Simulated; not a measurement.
# Te4In2Ag2, a composed functional: a self-consistent calculation at fixed positions

Program: an electronic-structure code (development build), plane waves with its own PAW datasets. The cell matches entry 1509413 of the Crystallography Open Database, at 1.034 times its volume per atom.

## Input

Lengths are in Å, energies in eV and positions fractional. Keys for the starting density, mixing and convergence are left out.

```yaml
crystal:
  lattice:
    - [-3.23869404, 3.23869404, 6.34998393]
    - [3.23869404, -3.23869404, 6.34998393]
    - [3.23869404, 3.23869404, -6.34998393]
  atoms:
    - { symbol: Te, position: [0.375, 0.375, 0.5] }
    - { symbol: Te, position: [0.625, 0.125, 0.0] }
    - { symbol: Te, position: [0.875, 0.875, 0.5] }
    - { symbol: Te, position: [0.125, 0.625, 0.0] }
    - { symbol: In, position: [0.5, 0.5, 0.0] }
    - { symbol: In, position: [0.25, 0.75, 0.5] }
    - { symbol: Ag, position: [0.0, 0.0, 0.0] }
    - { symbol: Ag, position: [0.75, 0.25, 0.5] }
kpoints:
  mp_grid: { grid: [2, 2, 2], shift: [0, 0, 0] }
magnetization:
  spin_polarized: false
scf:
  occupations: { method: fermi_dirac }
hamiltonian:
  pseudopotentials: { kind: paw }
  xc: { exchange: pbesol, correlation: pbesol, exx: { coeff: 0.331 } }
basis:
  ecutwfc: 420
```

## Result

The hybrid ran on the mesh above. Its free energy and density were then corrected to a 3×3×4 mesh, by adding the change that a PBEsol run showed between the two meshes.

- Free energy: -53961.1724 eV per cell, -6745.1466 eV per atom (its zero depends on the PAW datasets)
- Valence electrons: 128
- k-points at the start of the run: 4
- Spin: not polarised

Electrons near each atom are the smooth valence density's integral over a sphere (radii in Å: Te 1.40, In 1.40, Ag 1.40). The spheres may overlap, only waves up to 11 Å⁻¹ are summed, and the values aren't ionic charges.

| Atom | Electrons |
|---|---|
| Te 1 | 14.18 |
| Te 2 | 14.18 |
| Te 3 | 14.18 |
| Te 4 | 14.18 |
| In 5 | 11.43 |
| In 6 | 11.43 |
| Ag 7 | 18.07 |
| Ag 8 | 18.07 |

Long-wave Fourier components of the smooth valence density, as its integral over the cell times exp(-iG·r), in electrons:

| h k l | d, Å | Re | Im |
|---|---|---|---|
| 0 1 0 | 5.770 | 6.02 | -6.02 |
| 0 1 -1 | 5.770 | 6.02 | 6.02 |
| 1 0 0 | 5.770 | 6.02 | 6.02 |
| 1 0 -1 | 5.770 | 6.02 | -6.02 |
| 0 2 -1 | 3.715 | 46.5 | -44.3 |
| 1 1 0 | 3.715 | 46.5 | 44.3 |
| 1 1 -2 | 3.715 | 46.5 | 44.3 |
| 2 0 -1 | 3.715 | 46.5 | -44.3 |
| 1 2 -2 | 3.544 | 5.60 | -5.60 |
| 1 2 -1 | 3.544 | 5.60 | 5.60 |
| 2 1 -2 | 3.544 | 5.60 | 5.60 |
| 2 1 -1 | 3.544 | 5.60 | -5.60 |
| 1 -1 1 | 3.239 | 2.66 | 0.00 |
| 1 -1 -1 | 3.239 | 2.66 | 0.00 |

This state isn't known to be the ground state.
